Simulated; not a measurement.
# BiAu3Te2F6, PBE: a self-consistent calculation at fixed positions

Program: an electronic-structure code (development build), plane waves with its own PAW datasets. The cell is a stack of two films. It was generated, and needn't be a real material.

## Input

Lengths are in Å, energies in eV and positions fractional. Keys for the starting density, mixing and convergence are left out.

```yaml
crystal:
  lattice:
    - [4.685698, -0.065649, 0.015383]
    - [-2.404188, 4.370096, 0.032954]
    - [0.036903, 0.104353, 11.614696]
  atoms:
    - { symbol: Bi, position: [0.062853, 0.628093, 0.387099] }
    - { symbol: Au, position: [0.69168, 0.934691, 0.169913] }
    - { symbol: Te, position: [0.031657, 0.611942, 0.060583] }
    - { symbol: Te, position: [0.364124, 0.300096, 0.287349] }
    - { symbol: Au, position: [0.40707, 0.207138, 0.576056] }
    - { symbol: Au, position: [0.076545, 0.575042, 0.811957] }
    - { symbol: F, position: [0.404231, 0.881787, 0.69723] }
    - { symbol: F, position: [0.875061, 0.817983, 0.834125] }
    - { symbol: F, position: [0.908117, 0.96553, 0.517913] }
    - { symbol: F, position: [0.787124, 0.265911, 0.913295] }
    - { symbol: F, position: [0.293234, 0.381267, 0.77505] }
    - { symbol: F, position: [0.868553, 0.422523, 0.618822] }
kpoints:
  mp_grid: { grid: [5, 4, 2], shift: [0.5, 0.0, 0.5] }
magnetization:
  spin_polarized: false
scf:
  occupations: { method: fermi_dirac }
  lower_state_search: "off"
hamiltonian:
  pseudopotentials: { kind: paw }
  xc: pbe
basis:
  ecutwfc: 420
```

## Result

- Free energy: -70644.1181 eV per cell, -5887.0098 eV per atom (its zero depends on the PAW datasets)
- Energy extrapolated to zero smearing: -70644.0169 eV per cell
- Valence electrons: 146
- k-points at the start of the run: 20
- Spin: not polarised

Electrons near each atom are the smooth valence density's integral over a sphere (radii in Å: Bi 1.40, Au 1.40, Te 1.40, F 0.96). The spheres may overlap, only waves up to 11 Å⁻¹ are summed, and the values aren't ionic charges.

| Atom | Electrons |
|---|---|
| Bi 1 | 12.61 |
| Au 2 | 17.65 |
| Te 3 | 13.85 |
| Te 4 | 14.02 |
| Au 5 | 17.78 |
| Au 6 | 18.73 |
| F 7 | 6.68 |
| F 8 | 6.71 |
| F 9 | 6.62 |
| F 10 | 6.73 |
| F 11 | 6.81 |
| F 12 | 6.68 |

Long-wave Fourier components of the smooth valence density, as its integral over the cell times exp(-iG·r), in electrons:

| h k l | d, Å | Re | Im |
|---|---|---|---|
| 0 0 1 | 11.613 | -4.32 | 7.90 |
| 0 0 2 | 5.806 | -16.1 | -5.58 |
| 0 1 0 | 4.335 | -12.8 | 0.22 |
| 1 -1 0 | 4.171 | -19.0 | -10.4 |
| 0 1 1 | 4.087 | -4.68 | 6.53 |
| 1 0 0 | 4.074 | 16.7 | -7.03 |
| 0 1 -1 | 4.037 | -9.61 | 29.1 |
| 1 -1 -1 | 3.929 | -22.5 | 30.7 |
| 1 -1 1 | 3.922 | -6.50 | 3.01 |
| 0 0 3 | 3.871 | -17.7 | 3.57 |
| 1 0 1 | 3.862 | 22.4 | 23.2 |
| 1 0 -1 | 3.826 | 6.04 | 5.15 |
| 0 1 2 | 3.505 | -1.06 | -24.8 |
| 0 1 -2 | 3.443 | 9.73 | 18.3 |

This state isn't known to be the ground state.
